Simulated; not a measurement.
# Cl2O8Cu4Li2, r2SCAN: a self-consistent calculation at fixed positions

Program: an electronic-structure code (development build), plane waves with its own PAW datasets. The cell is a known structure type with other elements put in, at an estimated volume. It was generated, and needn't be a real material.

## Input

Lengths are in Å, energies in eV and positions fractional. Keys for the starting density, mixing and convergence are left out.

```yaml
crystal:
  lattice:
    - [6.626172, 0.0, 0.0]
    - [0.0, 6.348676, 0.0]
    - [-0.092826, 0.0, 4.748317]
  atoms:
    - { symbol: Cl, position: [0.2426, 0.25, 0.8376] }
    - { symbol: Cl, position: [0.7574, 0.75, 0.1624] }
    - { symbol: O, position: [0.199, 0.5454, 0.3062] }
    - { symbol: O, position: [0.801, 0.0454, 0.6938] }
    - { symbol: O, position: [0.801, 0.4546, 0.6938] }
    - { symbol: O, position: [0.199, 0.9546, 0.3062] }
    - { symbol: Cu, position: [0.0, 0.0, 0.0] }
    - { symbol: Cu, position: [0.0, 0.5, 0.0] }
    - { symbol: O, position: [0.4496, 0.75, 0.6697] }
    - { symbol: O, position: [0.5504, 0.25, 0.3303] }
    - { symbol: O, position: [0.0636, 0.75, 0.7582] }
    - { symbol: O, position: [0.9364, 0.25, 0.2418] }
    - { symbol: Cu, position: [0.2735, 0.25, 0.3538] }
    - { symbol: Cu, position: [0.7265, 0.75, 0.6462] }
    - { symbol: Li, position: [0.2471, 0.75, 0.5085] }
    - { symbol: Li, position: [0.7529, 0.25, 0.4915] }
kpoints:
  mp_grid: { grid: [3, 3, 4], shift: [0.5, 0.0, 0.5] }
magnetization:
  spin_polarized: false
scf:
  occupations: { method: fermi_dirac }
  lower_state_search: "off"
hamiltonian:
  pseudopotentials: { kind: paw }
  xc: r2scan
basis:
  ecutwfc: 500
```

## Result

- Free energy: -33631.6595 eV per cell, -2101.9787 eV per atom (its zero depends on the PAW datasets)
- Energy extrapolated to zero smearing: -33631.3517 eV per cell
- Valence electrons: 144
- k-points at the start of the run: 12
- Spin: not polarised

Electrons near each atom are the smooth valence density's integral over a sphere (radii in Å: Cl 1.28, O 0.95, Cu 1.40, Li 1.40). The spheres may overlap, only waves up to 11 Å⁻¹ are summed, and the values aren't ionic charges.

| Atom | Electrons |
|---|---|
| Cl 1 | 6.26 |
| Cl 2 | 6.26 |
| O 3 | 5.52 |
| O 4 | 5.52 |
| O 5 | 5.52 |
| O 6 | 5.52 |
| Cu 7 | 18.92 |
| Cu 8 | 18.92 |
| O 9 | 5.47 |
| O 10 | 5.47 |
| O 11 | 5.51 |
| O 12 | 5.51 |
| Cu 13 | 19.00 |
| Cu 14 | 19.00 |
| Li 15 | 7.21 |
| Li 16 | 7.21 |

Long-wave Fourier components of the smooth valence density, as its integral over the cell times exp(-iG·r), in electrons:

| h k l | d, Å | Re | Im |
|---|---|---|---|
| 1 0 0 | 6.625 | 37.5 | 0.00 |
| 0 0 1 | 4.748 | 1.84 | 0.00 |
| 1 1 0 | 4.584 | -25.0 | 0.00 |
| 1 -1 0 | 4.584 | 25.0 | 0.00 |
| 1 0 -1 | 3.896 | 65.4 | 0.00 |
| 1 0 1 | 3.824 | 9.10 | 0.00 |
| 0 1 1 | 3.802 | -30.8 | 0.00 |
| 0 1 -1 | 3.802 | 30.8 | 0.00 |
| 1 1 -1 | 3.320 | 2.28 | 0.00 |
| 1 -1 -1 | 3.320 | -2.28 | 0.00 |
| 2 0 0 | 3.312 | -11.3 | 0.00 |
| 1 1 1 | 3.276 | 11.4 | 0.00 |
| 1 -1 1 | 3.276 | -11.4 | 0.00 |
| 0 2 0 | 3.174 | -14.1 | 0.00 |

This state isn't known to be the ground state.
